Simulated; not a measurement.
# Sb6Ni2, r2SCAN: a self-consistent calculation at fixed positions

Program: an electronic-structure code (development build), plane waves with its own PAW datasets. The cell is a known structure type with other elements put in, then strained and with its atoms displaced. It was generated, and needn't be a real material.

## Input

Lengths are in Å, energies in eV and positions fractional. Keys for the starting density, mixing and convergence are left out.

```yaml
crystal:
  lattice:
    - [6.137536, -0.016536, 0.039286]
    - [3.083178, -5.338711, 0.039742]
    - [1.942823, 0.01665, -5.843846]
  atoms:
    - { symbol: Sb, position: [0.411095, 0.676466, 0.187573] }
    - { symbol: Sb, position: [0.973967, 0.622949, 0.760328] }
    - { symbol: Sb, position: [0.605872, 0.32278, 0.758645] }
    - { symbol: Sb, position: [0.059107, 0.333917, 0.2603] }
    - { symbol: Ni, position: [0.164318, 0.612238, 0.976264] }
    - { symbol: Ni, position: [0.866978, 0.302819, 0.958469] }
    - { symbol: Sb, position: [0.31708, 0.951366, 0.779879] }
    - { symbol: Sb, position: [0.764383, 0.992239, 0.196128] }
kpoints:
  mp_grid: { grid: [4, 4, 3], shift: [0.0, 0.0, 0.0] }
magnetization:
  spin_polarized: false
scf:
  occupations: { method: fermi_dirac, width: 0.0354 }
  lower_state_search: "off"
hamiltonian:
  pseudopotentials: { kind: paw }
  xc: r2scan
basis:
  ecutwfc: 500
```

## Result

- Free energy: -50681.9912 eV per cell, -6335.2489 eV per atom (its zero depends on the PAW datasets)
- Energy extrapolated to zero smearing: -50681.9812 eV per cell
- Valence electrons: 126
- k-points at the start of the run: 26
- Spin: not polarised

Electrons near each atom are the smooth valence density's integral over a sphere (radii in Å: Sb 1.40, Ni 1.38). The spheres may overlap, only waves up to 11 Å⁻¹ are summed, and the values aren't ionic charges.

| Atom | Electrons |
|---|---|
| Sb 1 | 13.10 |
| Sb 2 | 13.52 |
| Sb 3 | 13.22 |
| Sb 4 | 13.03 |
| Ni 5 | 18.77 |
| Ni 6 | 18.33 |
| Sb 7 | 13.07 |
| Sb 8 | 13.07 |

Long-wave Fourier components of the smooth valence density, as its integral over the cell times exp(-iG·r), in electrons:

| h k l | d, Å | Re | Im |
|---|---|---|---|
| 0 0 1 | 5.856 | 44.6 | 8.20 |
| 0 1 0 | 5.330 | -19.7 | -2.62 |
| 1 1 0 | 5.136 | 11.5 | 0.15 |
| 1 0 0 | 5.103 | 18.8 | -2.22 |
| 1 1 1 | 4.508 | 13.2 | 4.05 |
| 1 0 1 | 4.508 | 14.9 | -2.86 |
| 0 1 -1 | 3.957 | -14.4 | 6.51 |
| 0 1 1 | 3.927 | -11.7 | -4.83 |
| 1 1 -1 | 3.431 | 13.4 | 0.95 |
| 1 0 -1 | 3.412 | 11.7 | -1.13 |
| 1 2 0 | 3.045 | -21.4 | -11.1 |
| 1 -1 0 | 3.025 | -39.8 | 13.7 |
| 2 1 1 | 3.010 | 5.72 | 9.86 |
| 0 0 2 | 2.928 | -22.0 | 5.58 |

This state isn't known to be the ground state.
